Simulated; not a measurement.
# K2O8Os2, a composed functional: a self-consistent calculation at fixed positions

Program: an electronic-structure code (development build), plane waves with its own PAW datasets. The cell is a known structure type with other elements put in, at an estimated volume. It was generated, and needn't be a real material.

## Input

Lengths are in Å, energies in eV and positions fractional. Keys for the starting density, mixing and convergence are left out.

```yaml
crystal:
  lattice:
    - [0.0, 5.729082, 0.0]
    - [5.729082, 0.0, 0.0]
    - [2.864541, 2.864541, -6.415863]
  atoms:
    - { symbol: K, position: [0.875, 0.625, 0.75] }
    - { symbol: K, position: [0.125, 0.375, 0.25] }
    - { symbol: O, position: [0.231, 0.3199, 0.5956] }
    - { symbol: O, position: [0.8199, 0.1734, 0.0956] }
    - { symbol: O, position: [0.6734, 0.0845, 0.5956] }
    - { symbol: O, position: [0.5845, 0.731, 0.0956] }
    - { symbol: O, position: [0.769, 0.6801, 0.4044] }
    - { symbol: O, position: [0.1801, 0.8266, 0.9044] }
    - { symbol: O, position: [0.3266, 0.9155, 0.4044] }
    - { symbol: O, position: [0.4155, 0.269, 0.9044] }
    - { symbol: Os, position: [0.375, 0.125, 0.75] }
    - { symbol: Os, position: [0.625, 0.875, 0.25] }
kpoints:
  mp_grid: { grid: [4, 4, 3], shift: [0.0, 0.0, 0.5] }
magnetization:
  spin_polarized: false
scf:
  occupations: { method: fermi_dirac }
  lower_state_search: "off"
hamiltonian:
  pseudopotentials: { kind: paw }
  xc: { exchange: { rpw86: 0.75, rpbe: 0.25 }, correlation: pbe }
basis:
  ecutwfc: 420
```

## Result

- Free energy: -30567.9388 eV per cell, -2547.3282 eV per atom (its zero depends on the PAW datasets)
- Energy extrapolated to zero smearing: -30567.7571 eV per cell
- Valence electrons: 98
- k-points at the start of the run: 26
- Spin: not polarised

Electrons near each atom are the smooth valence density's integral over a sphere (radii in Å: K 1.40, O 0.95, Os 1.40). The spheres may overlap, only waves up to 11 Å⁻¹ are summed, and the values aren't ionic charges.

| Atom | Electrons |
|---|---|
| K 1 | 7.83 |
| K 2 | 7.83 |
| O 3 | 5.71 |
| O 4 | 5.71 |
| O 5 | 5.71 |
| O 6 | 5.71 |
| O 7 | 5.71 |
| O 8 | 5.71 |
| O 9 | 5.71 |
| O 10 | 5.71 |
| Os 11 | 16.58 |
| Os 12 | 16.58 |

Long-wave Fourier components of the smooth valence density, as its integral over the cell times exp(-iG·r), in electrons:

| h k l | d, Å | Re | Im |
|---|---|---|---|
| 0 1 0 | 5.231 | 16.4 | 0.00 |
| 1 0 0 | 5.231 | -16.4 | 0.00 |
| 0 1 1 | 5.231 | 16.4 | 0.00 |
| 1 0 1 | 5.231 | 16.4 | 0.00 |
| 0 1 2 | 3.427 | -14.9 | 0.00 |
| 0 1 -1 | 3.427 | -14.9 | 0.00 |
| 1 0 2 | 3.427 | 14.9 | 0.00 |
| 1 0 -1 | 3.427 | -14.9 | 0.00 |
| 1 1 0 | 3.425 | -33.8 | 0.00 |
| 1 1 2 | 3.425 | 33.8 | 0.00 |
| 1 -1 1 | 3.425 | 33.8 | 0.00 |
| 1 -1 -1 | 3.425 | -33.8 | 0.00 |
| 0 0 2 | 3.208 | -16.0 | 0.00 |
| 0 2 1 | 2.865 | 11.9 | 0.00 |

This state isn't known to be the ground state.
